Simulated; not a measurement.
# S4Se2Pd3, PBE: a self-consistent calculation at fixed positions

Program: an electronic-structure code (development build), plane waves with its own PAW datasets. The cell is a known structure type with other elements put in, then strained and with its atoms displaced. It was generated, and needn't be a real material.

## Input

Lengths are in Å, energies in eV and positions fractional. Keys for the starting density, mixing and convergence are left out.

```yaml
crystal:
  lattice:
    - [2.967569, 0.003148, 5.016022]
    - [2.974374, -6.612833, -0.00748]
    - [2.96246, -0.011526, -5.011605]
  atoms:
    - { symbol: S, position: [0.624268, 0.1856, 0.270807] }
    - { symbol: S, position: [0.170488, 0.251282, 0.502707] }
    - { symbol: S, position: [0.481036, 0.758566, 0.761996] }
    - { symbol: S, position: [0.767561, 0.79688, 0.38942] }
    - { symbol: Se, position: [0.114697, 0.695433, 0.111322] }
    - { symbol: Se, position: [0.869348, 0.270248, 0.851705] }
    - { symbol: Pd, position: [0.527054, 0.985406, 0.49774] }
    - { symbol: Pd, position: [0.991516, 0.013179, 0.521024] }
    - { symbol: Pd, position: [0.503111, 0.999801, 0.011402] }
kpoints:
  mp_grid: { grid: [4, 3, 4], shift: [0.5, 0.0, 0.5] }
magnetization:
  spin_polarized: false
scf:
  occupations: { method: fermi_dirac }
  lower_state_search: "off"
hamiltonian:
  pseudopotentials: { kind: paw }
  xc: pbe
basis:
  ecutwfc: 420
```

## Result

- Free energy: -35457.5832 eV per cell, -3939.7315 eV per atom (its zero depends on the PAW datasets)
- Energy extrapolated to zero smearing: -35457.4164 eV per cell
- Valence electrons: 110
- k-points at the start of the run: 24
- Spin: not polarised

Electrons near each atom are the smooth valence density's integral over a sphere (radii in Å: S 1.32, Se 1.40, Pd 1.40). The spheres may overlap, only waves up to 11 Å⁻¹ are summed, and the values aren't ionic charges.

| Atom | Electrons |
|---|---|
| S 1 | 6.67 |
| S 2 | 5.31 |
| S 3 | 5.39 |
| S 4 | 6.10 |
| Se 5 | 14.52 |
| Se 6 | 14.54 |
| Pd 7 | 17.99 |
| Pd 8 | 18.26 |
| Pd 9 | 17.90 |

Long-wave Fourier components of the smooth valence density, as its integral over the cell times exp(-iG·r), in electrons:

| h k l | d, Å | Re | Im |
|---|---|---|---|
| 0 1 0 | 6.609 | 45.4 | -0.38 |
| 1 0 -1 | 5.014 | 3.27 | -6.54 |
| 0 1 1 | 4.766 | -6.65 | 3.53 |
| 1 1 0 | 4.765 | -7.12 | 2.52 |
| 1 0 0 | 4.762 | -0.17 | 7.54 |
| 0 0 1 | 4.753 | -4.21 | 0.18 |
| 1 -1 -1 | 4.000 | -19.4 | -9.67 |
| 1 1 -1 | 3.989 | -22.9 | -4.82 |
| 0 2 1 | 3.341 | -28.6 | -7.16 |
| 1 2 0 | 3.337 | -31.0 | -6.62 |
| 1 -1 0 | 3.334 | -29.2 | 10.3 |
| 0 1 -1 | 3.328 | -29.3 | 2.61 |
| 0 2 0 | 3.304 | 6.63 | -4.24 |
| 1 1 1 | 2.965 | 18.2 | 8.43 |

This state isn't known to be the ground state.
